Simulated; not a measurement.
# Bi4Y2I2O8, a composed functional: a self-consistent calculation at fixed positions

Program: an electronic-structure code (development build), plane waves with its own PAW datasets. The cell is a slab in vacuum. It was generated, and needn't be a real material.

## Input

Lengths are in Å, energies in eV and positions fractional. Keys for the starting density, mixing and convergence are left out.

```yaml
crystal:
  lattice:
    - [3.970906, 0.0, 0.0]
    - [-0.301753, 9.925059, 0.0]
    - [0.0, 0.0, 23.13396396]
  atoms:
    - { symbol: Bi, position: [0.508421, 0.742091, 0.36742514] }
    - { symbol: Bi, position: [0.498361, 0.749801, 0.54389814] }
    - { symbol: Bi, position: [0.499599, 0.260297, 0.36797789] }
    - { symbol: Bi, position: [0.495321, 0.26119, 0.54348463] }
    - { symbol: "Y", position: [0.001834, 0.00707, 0.4558269] }
    - { symbol: "Y", position: [0.991712, 0.011758, 0.63122675] }
    - { symbol: I, position: [0.99849, 0.498885, 0.45555264] }
    - { symbol: I, position: [0.986016, 0.512693, 0.63175699] }
    - { symbol: O, position: [0.001747, 0.86344, 0.37009674] }
    - { symbol: O, position: [0.980545, 0.870709, 0.54708872] }
    - { symbol: O, position: [0.502653, 0.85448, 0.45807515] }
    - { symbol: O, position: [0.483691, 0.866022, 0.63050664] }
    - { symbol: O, position: [0.002564, 0.145491, 0.36946242] }
    - { symbol: O, position: [0.988464, 0.149697, 0.54179897] }
    - { symbol: O, position: [0.483796, 0.138319, 0.45682831] }
    - { symbol: O, position: [0.493223, 0.15372, 0.63257486] }
kpoints:
  mp_grid: { grid: [5, 2, 1], shift: [0.5, 0.5, 0.0] }
magnetization:
  spin_polarized: false
scf:
  occupations: { method: fermi_dirac }
  lower_state_search: "off"
hamiltonian:
  pseudopotentials: { kind: paw }
  xc: { exchange: { rpbe: 0.24, slater: 0.76 }, correlation: lyp }
efield:
  axis: 3
  dipole_correction: true
  amplitude: -0.083
basis:
  ecutwfc: 420
```

## Result

- Free energy: -74891.0635 eV per cell, -4680.6915 eV per atom (its zero depends on the PAW datasets)
- Energy extrapolated to zero smearing: -74890.9656 eV per cell
- Valence electrons: 164
- k-points at the start of the run: 5
- Spin: not polarised

Electrons near each atom are the smooth valence density's integral over a sphere (radii in Å: Bi 1.40, Y 1.40, I 1.40, O 0.95). The spheres may overlap, only waves up to 11 Å⁻¹ are summed, and the values aren't ionic charges.

| Atom | Electrons |
|---|---|
| Bi 1 | 12.58 |
| Bi 2 | 12.66 |
| Bi 3 | 12.59 |
| Bi 4 | 12.64 |
| Y 5 | 8.80 |
| Y 6 | 8.71 |
| I 7 | 15.03 |
| I 8 | 14.98 |
| O 9 | 5.49 |
| O 10 | 5.59 |
| O 11 | 5.56 |
| O 12 | 5.50 |
| O 13 | 5.52 |
| O 14 | 5.60 |
| O 15 | 5.58 |
| O 16 | 5.51 |

Long-wave Fourier components of the smooth valence density, as the integral over the cell of the density times exp(-iG·r), in electrons:

| h k l | d, Å | Re | Im |
|---|---|---|---|
| 0 0 1 | 23.134 | -133 | -0.75 |
| 0 0 2 | 11.567 | 60.5 | 0.63 |
| 0 1 0 | 9.925 | 14.9 | -0.92 |
| 0 1 1 | 9.121 | -12.8 | -1.26 |
| 0 1 -1 | 9.121 | -12.0 | 3.01 |
| 0 0 3 | 7.711 | 8.51 | 0.34 |
| 0 1 2 | 7.532 | 6.94 | 1.05 |
| 0 1 -2 | 7.532 | 5.64 | -2.59 |
| 0 1 3 | 6.089 | -0.75 | 2.10 |
| 0 1 -3 | 6.089 | 0.71 | -0.69 |
| 0 0 4 | 5.784 | -37.6 | -1.32 |
| 0 1 4 | 4.997 | -2.65 | -6.46 |
| 0 1 -4 | 4.997 | -3.68 | 5.00 |
| 0 2 0 | 4.963 | -11.2 | -1.31 |

This state isn't known to be the ground state.
